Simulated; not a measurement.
# Rh2Ce4In16, a composed functional: a self-consistent calculation at fixed positions

Program: an electronic-structure code (development build), plane waves with its own PAW datasets. The cell is disordered. It was generated, and needn't be a real material.

## Input

Lengths are in Å, energies in eV and positions fractional. Keys for the starting density, mixing and convergence are left out.

```yaml
crystal:
  lattice:
    - [8.031381, -2.820526, 0.328463]
    - [-0.100694, 7.345618, 0.06233]
    - [0.104913, -0.234994, 9.203122]
  atoms:
    - { symbol: Rh, position: [0.152475, 0.391143, 0.971946] }
    - { symbol: Rh, position: [0.569371, 0.25812, 0.09378] }
    - { symbol: Ce, position: [0.251827, 0.021268, 0.391917] }
    - { symbol: Ce, position: [0.472993, 0.914369, 0.869606] }
    - { symbol: Ce, position: [0.86148, 0.391736, 0.713334] }
    - { symbol: Ce, position: [0.578167, 0.884606, 0.238088] }
    - { symbol: In, position: [0.661536, 0.67978, 0.68678] }
    - { symbol: In, position: [0.398683, 0.442387, 0.273273] }
    - { symbol: In, position: [0.230034, 0.073927, 0.056264] }
    - { symbol: In, position: [0.906698, 0.830858, 0.119007] }
    - { symbol: In, position: [0.161377, 0.688127, 0.161325] }
    - { symbol: In, position: [0.631014, 0.026048, 0.556121] }
    - { symbol: In, position: [0.863346, 0.863015, 0.44921] }
    - { symbol: In, position: [0.195593, 0.312661, 0.621023] }
    - { symbol: In, position: [0.415683, 0.30932, 0.828421] }
    - { symbol: In, position: [0.21543, 0.691209, 0.611431] }
    - { symbol: In, position: [0.069525, 0.38988, 0.365661] }
    - { symbol: In, position: [0.827634, 0.131342, 0.991169] }
    - { symbol: In, position: [0.559623, 0.360671, 0.506711] }
    - { symbol: In, position: [0.621469, 0.615508, 0.983134] }
    - { symbol: In, position: [0.082352, 0.755262, 0.880323] }
    - { symbol: In, position: [0.946153, 0.993436, 0.740751] }
kpoints:
  mp_grid: { grid: [3, 3, 2], shift: [0.0, 0.0, 0.0] }
magnetization:
  spin_polarized: false
scf:
  occupations: { method: fermi_dirac, width: 0.01 }
  lower_state_search: "off"
hamiltonian:
  pseudopotentials: { kind: paw }
  xc: { exchange: { pbe: 0.18, b88: 0.82 }, correlation: pbe }
basis:
  ecutwfc: 420
```

## Result

- Free energy: -129034.8179 eV per cell, -5865.2190 eV per atom (its zero depends on the PAW datasets)
- Energy extrapolated to zero smearing: -129034.8125 eV per cell
- Valence electrons: 290
- k-points at the start of the run: 10
- Spin: not polarised

Electrons near each atom are the smooth valence density's integral over a sphere (radii in Å: Rh 1.40, Ce 1.40, In 1.40). The spheres may overlap, only waves up to 11 Å⁻¹ are summed, and the values aren't ionic charges.

| Atom | Electrons |
|---|---|
| Rh 1 | 16.08 |
| Rh 2 | 16.16 |
| Ce 3 | 9.44 |
| Ce 4 | 9.44 |
| Ce 5 | 9.40 |
| Ce 6 | 9.43 |
| In 7 | 11.75 |
| In 8 | 11.61 |
| In 9 | 11.73 |
| In 10 | 11.72 |
| In 11 | 11.67 |
| In 12 | 11.67 |
| In 13 | 11.59 |
| In 14 | 11.71 |
| In 15 | 11.64 |
| In 16 | 11.59 |
| In 17 | 11.50 |
| In 18 | 11.65 |
| In 19 | 11.60 |
| In 20 | 11.68 |
| In 21 | 11.77 |
| In 22 | 11.64 |

Long-wave Fourier components of the smooth valence density, as its integral over the cell times exp(-iG·r), in electrons:

| h k l | d, Å | Re | Im |
|---|---|---|---|
| 0 0 1 | 9.191 | 23.9 | 12.1 |
| 1 0 0 | 7.988 | -1.95 | -12.8 |
| 0 1 0 | 6.899 | 1.80 | -8.17 |
| 1 -1 0 | 6.425 | 22.6 | 2.35 |
| 1 0 1 | 6.201 | -8.15 | 1.79 |
| 1 0 -1 | 5.871 | 12.5 | -13.0 |
| 0 1 1 | 5.525 | 1.84 | -5.95 |
| 0 1 -1 | 5.510 | 0.81 | 0.42 |
| 1 -1 1 | 5.372 | -6.46 | -7.78 |
| 1 -1 -1 | 5.166 | 6.09 | -12.9 |
| 0 0 2 | 4.596 | 24.0 | -18.1 |
| 1 1 0 | 4.511 | -5.74 | 43.8 |
| 2 -1 0 | 4.124 | -9.76 | 34.3 |
| 1 1 1 | 4.104 | 20.2 | 1.48 |

This state isn't known to be the ground state.
